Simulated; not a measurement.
# YbO3NiH2, LDA: a self-consistent calculation at fixed positions

Program: an electronic-structure code (development build), plane waves with its own PAW datasets. The cell is a stack of two films. It was generated, and needn't be a real material.

## Input

Lengths are in Å, energies in eV and positions fractional. Keys for the starting density, mixing and convergence are left out.

```yaml
crystal:
  lattice:
    - [3.246917, 0.006247, -0.0028]
    - [-1.633967, -5.509728, -0.001256]
    - [-0.003916, 0.002208, 4.584771]
  atoms:
    - { symbol: Yb, position: [0.213651, 0.408313, 0.263477], spin: 1.0 }
    - { symbol: O, position: [0.857045, 0.684579, 0.080207] }
    - { symbol: Ni, position: [0.858612, 0.30544, 0.702637], spin: 2.0 }
    - { symbol: O, position: [0.480206, 0.546609, 0.640953] }
    - { symbol: O, position: [0.213867, 0.053374, 0.76467] }
    - { symbol: H, position: [0.562894, 0.722462, 0.752507] }
    - { symbol: H, position: [0.143971, 0.87476, 0.63387] }
kpoints:
  mp_grid: { grid: [6, 3, 4], shift: [0.5, 0.0, 0.5] }
magnetization:
  spin_polarized: true
scf:
  occupations: { method: fermi_dirac }
hamiltonian:
  pseudopotentials: { kind: paw }
  xc: lda
basis:
  ecutwfc: 420
```

## Result

- Free energy: -21028.2100 eV per cell, -3004.0300 eV per atom (its zero depends on the PAW datasets)
- Energy extrapolated to zero smearing: -21028.1081 eV per cell
- Valence electrons: 62
- k-points at the start of the run: 36
- Spin: collinear
- Total spin moment of the cell: about 1.9 μB

Electrons near each atom are the smooth valence density's integral over a sphere (radii in Å: Yb 1.40, O 0.95, Ni 1.38, H 0.66). The spheres may overlap, only waves up to 11 Å⁻¹ are summed, and the values aren't ionic charges. The spin moments are the program's own, from other spheres that don't overlap.

| Atom | Electrons | Spin moment, μB |
|---|---|---|
| Yb 1 | 22.41 | 0.47 |
| O 2 | 5.44 | 0.26 |
| Ni 3 | 17.64 | 0.87 |
| O 4 | 5.78 | 0.06 |
| O 5 | 5.56 | 0.08 |
| H 6 | 0.74 | 0.00 |
| H 7 | 0.67 | 0.00 |

Long-wave Fourier components of the smooth valence density, as its integral over the cell times exp(-iG·r), in electrons:

| h k l | d, Å | Re | Im |
|---|---|---|---|
| 0 1 0 | 5.507 | -25.0 | -20.4 |
| 0 0 1 | 4.585 | -4.87 | 3.26 |
| 0 1 -1 | 3.525 | -1.10 | -4.75 |
| 0 1 1 | 3.522 | 9.38 | 19.9 |
| 1 -1 0 | 3.118 | 1.57 | 14.2 |
| 1 0 0 | 3.111 | 11.8 | -7.20 |
| 0 2 0 | 2.753 | -0.03 | 15.0 |
| 1 -1 -1 | 2.580 | -7.77 | 5.65 |
| 1 0 -1 | 2.577 | 19.8 | 0.54 |
| 1 -1 1 | 2.576 | 12.9 | -18.7 |
| 1 0 1 | 2.572 | -15.9 | 1.90 |
| 1 -2 0 | 2.437 | -15.0 | -26.4 |
| 1 1 0 | 2.428 | -4.07 | -4.48 |
| 0 2 -1 | 2.361 | -9.38 | 3.47 |

This state isn't known to be the ground state.
